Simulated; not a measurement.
# TiRb2Cl6, r2SCAN: a self-consistent calculation at fixed positions

Program: an electronic-structure code (development build), plane waves with its own PAW datasets. The cell is a slab in vacuum. It was generated, and needn't be a real material.

## Input

Lengths are in Å, energies in eV and positions fractional. Keys for the starting density, mixing and convergence are left out.

```yaml
crystal:
  lattice:
    - [7.05714, 0.0, 0.0]
    - [-3.346866, 6.135024, 0.0]
    - [0.0, 0.0, 19.81321898]
  atoms:
    - { symbol: Ti, position: [0.831986, 0.167547, 0.50158551], spin: 1.0 }
    - { symbol: Rb, position: [0.497017, 0.510632, 0.56944912], spin: 0.0 }
    - { symbol: Rb, position: [0.16537, 0.843128, 0.42900651], spin: 0.0 }
    - { symbol: Cl, position: [0.140931, 0.31741, 0.43106594], spin: 0.0 }
    - { symbol: Cl, position: [0.988203, 0.502134, 0.57099349], spin: 0.0 }
    - { symbol: Cl, position: [0.531911, 0.039456, 0.56700598], spin: 0.0 }
    - { symbol: Cl, position: [0.669764, 0.84915, 0.43543558], spin: 0.0 }
    - { symbol: Cl, position: [0.999796, 0.029318, 0.56802422], spin: 0.0 }
    - { symbol: Cl, position: [0.679891, 0.333481, 0.43371716], spin: 0.0 }
kpoints:
  mp_grid: { grid: [3, 3, 1], shift: [0.0, 0.0, 0.0] }
magnetization:
  spin_polarized: true
scf:
  occupations: { method: fermi_dirac }
hamiltonian:
  pseudopotentials: { kind: paw }
  xc: r2scan
efield:
  axis: 3
  dipole_correction: true
  amplitude: -0.165
basis:
  ecutwfc: 500
```

## Result

- Free energy: -15579.9273 eV per cell, -1731.1030 eV per atom (its zero depends on the PAW datasets)
- Energy extrapolated to zero smearing: -15579.9273 eV per cell
- Valence electrons: 72
- k-points at the start of the run: 5
- Spin: collinear, with every site's spin moment under 0.01 μB

Electrons near each atom are the smooth valence density's integral over a sphere (radii in Å: Ti 1.40, Rb 1.40, Cl 1.28). The spheres may overlap, only waves up to 11 Å⁻¹ are summed, and the values aren't ionic charges.

| Atom | Electrons |
|---|---|
| Ti 1 | 11.04 |
| Rb 2 | 7.44 |
| Rb 3 | 7.44 |
| Cl 4 | 6.24 |
| Cl 5 | 6.22 |
| Cl 6 | 6.27 |
| Cl 7 | 6.24 |
| Cl 8 | 6.26 |
| Cl 9 | 6.25 |

Long-wave Fourier components of the smooth valence density, as its integral over the cell times exp(-iG·r), in electrons:

| h k l | d, Å | Re | Im |
|---|---|---|---|
| 0 0 1 | 19.813 | -65.4 | 0.33 |
| 0 0 2 | 9.907 | 47.9 | -0.51 |
| 0 0 3 | 6.604 | -24.7 | 0.49 |
| 1 0 0 | 6.195 | 6.07 | 10.4 |
| 0 1 0 | 6.135 | 5.57 | -10.8 |
| 1 -1 0 | 6.039 | -5.57 | 9.15 |
| 1 0 1 | 5.913 | -6.73 | -11.3 |
| 1 0 -1 | 5.913 | -4.80 | -9.12 |
| 0 1 1 | 5.861 | -4.62 | 9.07 |
| 0 1 -1 | 5.861 | -6.42 | 11.9 |
| 1 -1 1 | 5.776 | 4.69 | -8.25 |
| 1 -1 -1 | 5.776 | 6.12 | -9.80 |
| 1 0 2 | 5.253 | 6.57 | 11.6 |
| 1 0 -2 | 5.253 | 3.37 | 7.81 |

This state isn't known to be the ground state.
